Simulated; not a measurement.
# Ni2LiSn, r2SCAN: a self-consistent calculation at fixed positions

Program: an electronic-structure code (development build), plane waves with its own PAW datasets. The cell matches entry 7222889 of the Crystallography Open Database, at 1.034 times its volume per atom.

## Input

Lengths are in Å, energies in eV and positions fractional. Keys for the starting density, mixing and convergence are left out.

```yaml
crystal:
  lattice:
    - [0.0, 3.014578, 3.014578]
    - [3.014578, 0.0, 3.014578]
    - [3.014578, 3.014578, 0.0]
  atoms:
    - { symbol: Ni, position: [0.25, 0.25, 0.25] }
    - { symbol: Ni, position: [0.75, 0.75, 0.75] }
    - { symbol: Li, position: [0.5, 0.5, 0.5] }
    - { symbol: Sn, position: [0.0, 0.0, 0.0] }
kpoints:
  mp_grid: { grid: [5, 5, 5], shift: [0.0, 0.0, 0.0] }
magnetization:
  spin_polarized: false
scf:
  occupations: { method: fermi_dirac, width: 0.0881 }
  lower_state_search: "off"
hamiltonian:
  pseudopotentials: { kind: paw }
  xc: r2scan
basis:
  ecutwfc: 500
```

## Result

- Free energy: -17935.2339 eV per cell, -4483.8085 eV per atom (its zero depends on the PAW datasets)
- Energy extrapolated to zero smearing: -17935.2007 eV per cell
- Valence electrons: 53
- k-points at the start of the run: 10
- Spin: not polarised

Electrons near each atom are the smooth valence density's integral over a sphere (radii in Å: Ni 1.38, Li 1.40, Sn 1.40). The spheres may overlap, only waves up to 11 Å⁻¹ are summed, and the values aren't ionic charges.

| Atom | Electrons |
|---|---|
| Ni 1 | 17.65 |
| Ni 2 | 17.65 |
| Li 3 | 3.14 |
| Sn 4 | 12.58 |

Long-wave Fourier components of the smooth valence density, as its integral over the cell times exp(-iG·r), in electrons:

| h k l | d, Å | Re | Im |
|---|---|---|---|
| 0 1 0 | 3.481 | 7.11 | 0.00 |
| 1 0 0 | 3.481 | 7.11 | 0.00 |
| 1 1 1 | 3.481 | 7.11 | 0.00 |
| 0 0 1 | 3.481 | 7.11 | 0.00 |
| 0 1 1 | 3.015 | -17.3 | 0.00 |
| 1 0 1 | 3.015 | -17.3 | 0.00 |
| 1 1 0 | 3.015 | -17.3 | 0.00 |
| 1 2 1 | 2.132 | 29.3 | 0.00 |
| 2 1 1 | 2.132 | 29.3 | 0.00 |
| 0 1 -1 | 2.132 | 29.3 | 0.00 |
| 1 0 -1 | 2.132 | 29.3 | 0.00 |
| 1 1 2 | 2.132 | 29.3 | 0.00 |
| 1 -1 0 | 2.132 | 29.3 | 0.00 |
| 0 2 1 | 1.818 | 3.12 | 0.00 |

This state isn't known to be the ground state.
